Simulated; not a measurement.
# CuCd2P2O8, PBE: a self-consistent calculation at fixed positions

Program: an electronic-structure code (development build), plane waves with its own PAW datasets. The cell matches entry 2016837 of the Crystallography Open Database, at 1.037 times its volume per atom.

## Input

Lengths are in Å, energies in eV and positions fractional. Keys for the starting density, mixing and convergence are left out.

```yaml
crystal:
  lattice:
    - [4.856231, 0.0, 0.0]
    - [1.938626, 5.304427, 0.0]
    - [0.435454, 1.804979, 6.544708]
  atoms:
    - { symbol: Cu, position: [0.0, 0.0, 0.0] }
    - { symbol: Cd, position: [0.2932, 0.28014, 0.31066] }
    - { symbol: Cd, position: [0.7068, 0.71986, 0.68934] }
    - { symbol: P, position: [0.37203, 0.3199, 0.78682] }
    - { symbol: P, position: [0.62797, 0.6801, 0.21318] }
    - { symbol: O, position: [0.798, 0.3928, 0.3243] }
    - { symbol: O, position: [0.202, 0.6072, 0.6757] }
    - { symbol: O, position: [0.311, 0.6921, 0.1636] }
    - { symbol: O, position: [0.689, 0.3079, 0.8364] }
    - { symbol: O, position: [0.2297, 0.2256, 0.9932] }
    - { symbol: O, position: [0.7703, 0.7744, 0.0068] }
    - { symbol: O, position: [0.3801, 0.1346, 0.6523] }
    - { symbol: O, position: [0.6199, 0.8654, 0.3477] }
kpoints:
  mp_grid: { grid: [4, 4, 3], shift: [0.5, 0.5, 0.0] }
magnetization:
  spin_polarized: false
scf:
  occupations: { method: fermi_dirac }
  lower_state_search: "off"
hamiltonian:
  pseudopotentials: { kind: paw }
  xc: pbe
basis:
  ecutwfc: 420
```

## Result

- Free energy: -29187.1226 eV per cell, -2245.1633 eV per atom (its zero depends on the PAW datasets)
- Energy extrapolated to zero smearing: -29187.0562 eV per cell
- Valence electrons: 117
- k-points at the start of the run: 24
- Spin: not polarised

Electrons near each atom are the smooth valence density's integral over a sphere (radii in Å: Cu 1.40, Cd 1.40, P 1.39, O 0.95). The spheres may overlap, only waves up to 11 Å⁻¹ are summed, and the values aren't ionic charges.

| Atom | Electrons |
|---|---|
| Cu 1 | 18.84 |
| Cd 2 | 18.60 |
| Cd 3 | 18.60 |
| P 4 | 9.37 |
| P 5 | 9.37 |
| O 6 | 5.84 |
| O 7 | 5.84 |
| O 8 | 5.86 |
| O 9 | 5.86 |
| O 10 | 5.87 |
| O 11 | 5.87 |
| O 12 | 5.86 |
| O 13 | 5.86 |

Long-wave Fourier components of the smooth valence density, as the integral over the cell of the density times exp(-iG·r), in electrons:

| h k l | d, Å | Re | Im |
|---|---|---|---|
| 0 0 1 | 6.545 | 11.5 | 0.00 |
| 0 1 0 | 5.114 | 4.26 | 0.00 |
| 0 1 1 | 4.678 | 2.41 | 0.00 |
| 1 0 0 | 4.559 | -3.48 | 0.00 |
| 1 1 0 | 4.179 | -20.3 | 0.00 |
| 1 1 1 | 3.867 | 24.4 | 0.00 |
| 1 0 -1 | 3.799 | 37.6 | 0.00 |
| 1 0 1 | 3.686 | 2.99 | 0.00 |
| 0 1 -1 | 3.593 | 31.0 | 0.00 |
| 0 0 2 | 3.272 | -12.5 | 0.00 |
| 1 1 -1 | 3.256 | 23.9 | 0.00 |
| 0 1 2 | 3.165 | 51.7 | 0.00 |
| 1 -1 0 | 2.943 | 38.6 | 0.00 |
| 1 -1 -1 | 2.877 | 6.86 | 0.00 |

This state isn't known to be the ground state.
